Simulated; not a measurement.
# Co6Pb4As2, r2SCAN +U: a self-consistent calculation at fixed positions

Program: an electronic-structure code (development build), plane waves with its own PAW datasets. The cell is a known structure type with other elements put in, then strained and with its atoms displaced. It was generated, and needn't be a real material.

## Input

Lengths are in Å, energies in eV and positions fractional. Keys for the starting density, mixing and convergence are left out.

```yaml
crystal:
  lattice:
    - [5.816604, 3.404432, -0.018847]
    - [5.803371, -3.381562, -0.031978]
    - [0.024896, -0.011116, -5.700426]
  atoms:
    - { symbol: Co, position: [0.961236, 0.032211, 0.979508] }
    - { symbol: Co, position: [0.070497, 0.94579, 0.471662] }
    - { symbol: Pb, position: [0.630588, 0.00742, 0.690515] }
    - { symbol: Pb, position: [0.325297, 0.045965, 0.177706] }
    - { symbol: Pb, position: [0.983728, 0.339793, 0.669719] }
    - { symbol: Pb, position: [0.983869, 0.636027, 0.219269] }
    - { symbol: As, position: [0.354693, 0.659389, 0.807751] }
    - { symbol: As, position: [0.711784, 0.306324, 0.296757] }
    - { symbol: Co, position: [0.402855, 0.310866, 0.009082] }
    - { symbol: Co, position: [0.573059, 0.678503, 0.577197] }
    - { symbol: Co, position: [0.643782, 0.550098, 0.957228] }
    - { symbol: Co, position: [0.344996, 0.369893, 0.517355] }
kpoints:
  mp_grid: { grid: [3, 3, 3], shift: [0.5, 0.0, 0.0] }
magnetization:
  spin_polarized: false
scf:
  occupations: { method: fermi_dirac }
  lower_state_search: "off"
hamiltonian:
  pseudopotentials: { kind: paw }
  xc: r2scan
  hubbard:
    projectors: all-electron-ortho-atomic
    sites: [{ species: As, l: p, u_eff: 3.71 }]
basis:
  ecutwfc: 500
```

## Result

- Free energy: -88188.4948 eV per cell, -7349.0412 eV per atom (its zero depends on the PAW datasets)
- Energy extrapolated to zero smearing: -88188.2660 eV per cell
- Valence electrons: 188
- k-points at the start of the run: 14
- Spin: not polarised

Electrons near each atom are the smooth valence density's integral over a sphere (radii in Å: Co 1.39, Pb 1.40, As 1.40). The spheres may overlap, only waves up to 11 Å⁻¹ are summed, and the values aren't ionic charges.

| Atom | Electrons |
|---|---|
| Co 1 | 16.38 |
| Co 2 | 16.37 |
| Pb 3 | 12.20 |
| Pb 4 | 12.19 |
| Pb 5 | 12.20 |
| Pb 6 | 11.99 |
| As 7 | 15.18 |
| As 8 | 14.18 |
| Co 9 | 16.77 |
| Co 10 | 17.12 |
| Co 11 | 17.35 |
| Co 12 | 16.60 |

Eigenvalues of the Hubbard occupation matrices (for one spin):

- As 7 4p: 0.59 0.61 0.65
- As 8 4p: 0.58 0.65 0.68

Long-wave Fourier components of the smooth valence density, as its integral over the cell times exp(-iG·r), in electrons:

| h k l | d, Å | Re | Im |
|---|---|---|---|
| 1 0 0 | 5.870 | -17.4 | -2.71 |
| 0 1 0 | 5.850 | -11.0 | -11.1 |
| 1 1 0 | 5.810 | 26.8 | -5.42 |
| 0 0 1 | 5.700 | -0.19 | 10.3 |
| 0 1 1 | 4.098 | -15.2 | -14.1 |
| 1 0 1 | 4.091 | -5.14 | -11.4 |
| 1 0 -1 | 4.087 | -2.80 | 21.3 |
| 1 1 1 | 4.087 | 15.7 | 4.93 |
| 0 1 -1 | 4.067 | 11.4 | 1.10 |
| 1 1 -1 | 4.051 | -4.01 | -1.93 |
| 1 -1 0 | 3.393 | 37.5 | -6.62 |
| 2 1 0 | 3.370 | 37.5 | 5.97 |
| 1 2 0 | 3.358 | 35.5 | 12.5 |
| 2 0 0 | 2.935 | 21.6 | 4.05 |

This state isn't known to be the ground state.
